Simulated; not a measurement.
# Lu2Co3Se, PBE: a self-consistent calculation at fixed positions

Program: an electronic-structure code (development build), plane waves with its own PAW datasets. The cell is a crystal's, with a point defect. It was generated, and needn't be a real material.

## Input

Lengths are in Å, energies in eV and positions fractional. Keys for the starting density, mixing and convergence are left out.

```yaml
crystal:
  lattice:
    - [-0.057624, 3.708199, 3.671155]
    - [3.687648, -0.002975, 3.616507]
    - [3.72213, 3.688033, -0.037458]
  atoms:
    - { symbol: Lu, position: [0.030764, 0.943902, 0.027211] }
    - { symbol: Lu, position: [0.261382, 0.277218, 0.231439] }
    - { symbol: Co, position: [0.620448, 0.680103, 0.583669] }
    - { symbol: Co, position: [0.168349, 0.581238, 0.654943] }
    - { symbol: Co, position: [0.669757, 0.650963, 0.083168] }
    - { symbol: Se, position: [0.581942, 0.079967, 0.642782] }
kpoints:
  mp_grid: { grid: [4, 4, 4], shift: [0.0, 0.5, 0.0] }
magnetization:
  spin_polarized: false
scf:
  occupations: { method: fermi_dirac, width: 0.0118 }
  lower_state_search: "off"
hamiltonian:
  pseudopotentials: { kind: paw }
  xc: pbe
basis:
  ecutwfc: 420
```

## Result

- Free energy: -50313.0716 eV per cell, -8385.5119 eV per atom (its zero depends on the PAW datasets)
- Energy extrapolated to zero smearing: -50313.0680 eV per cell
- Valence electrons: 117
- k-points at the start of the run: 32
- Spin: not polarised

Electrons near each atom are the smooth valence density's integral over a sphere (radii in Å: Lu 1.40, Co 1.39, Se 1.40). The spheres may overlap, only waves up to 11 Å⁻¹ are summed, and the values aren't ionic charges.

| Atom | Electrons |
|---|---|
| Lu 1 | 23.03 |
| Lu 2 | 22.99 |
| Co 3 | 16.93 |
| Co 4 | 16.65 |
| Co 5 | 16.73 |
| Se 6 | 15.43 |

Long-wave Fourier components of the smooth valence density, as its integral over the cell times exp(-iG·r), in electrons:

| h k l | d, Å | Re | Im |
|---|---|---|---|
| 1 0 0 | 4.321 | -3.27 | -7.79 |
| 0 0 1 | 4.290 | 6.17 | -1.44 |
| 0 1 0 | 4.237 | -0.51 | 13.0 |
| 1 1 1 | 4.233 | 5.36 | 0.92 |
| 0 1 1 | 3.733 | -3.74 | 2.67 |
| 1 0 1 | 3.700 | 11.1 | -6.71 |
| 1 1 0 | 3.662 | -16.4 | 6.10 |
| 1 0 -1 | 2.647 | 30.3 | 4.75 |
| 1 -1 0 | 2.636 | 31.7 | 2.57 |
| 1 1 2 | 2.620 | 28.3 | -7.37 |
| 2 1 1 | 2.608 | 26.5 | 0.45 |
| 0 1 -1 | 2.597 | 28.7 | 3.03 |
| 1 2 1 | 2.582 | 33.9 | -4.10 |
| 1 -1 -1 | 2.266 | 31.8 | 16.0 |

This state isn't known to be the ground state.
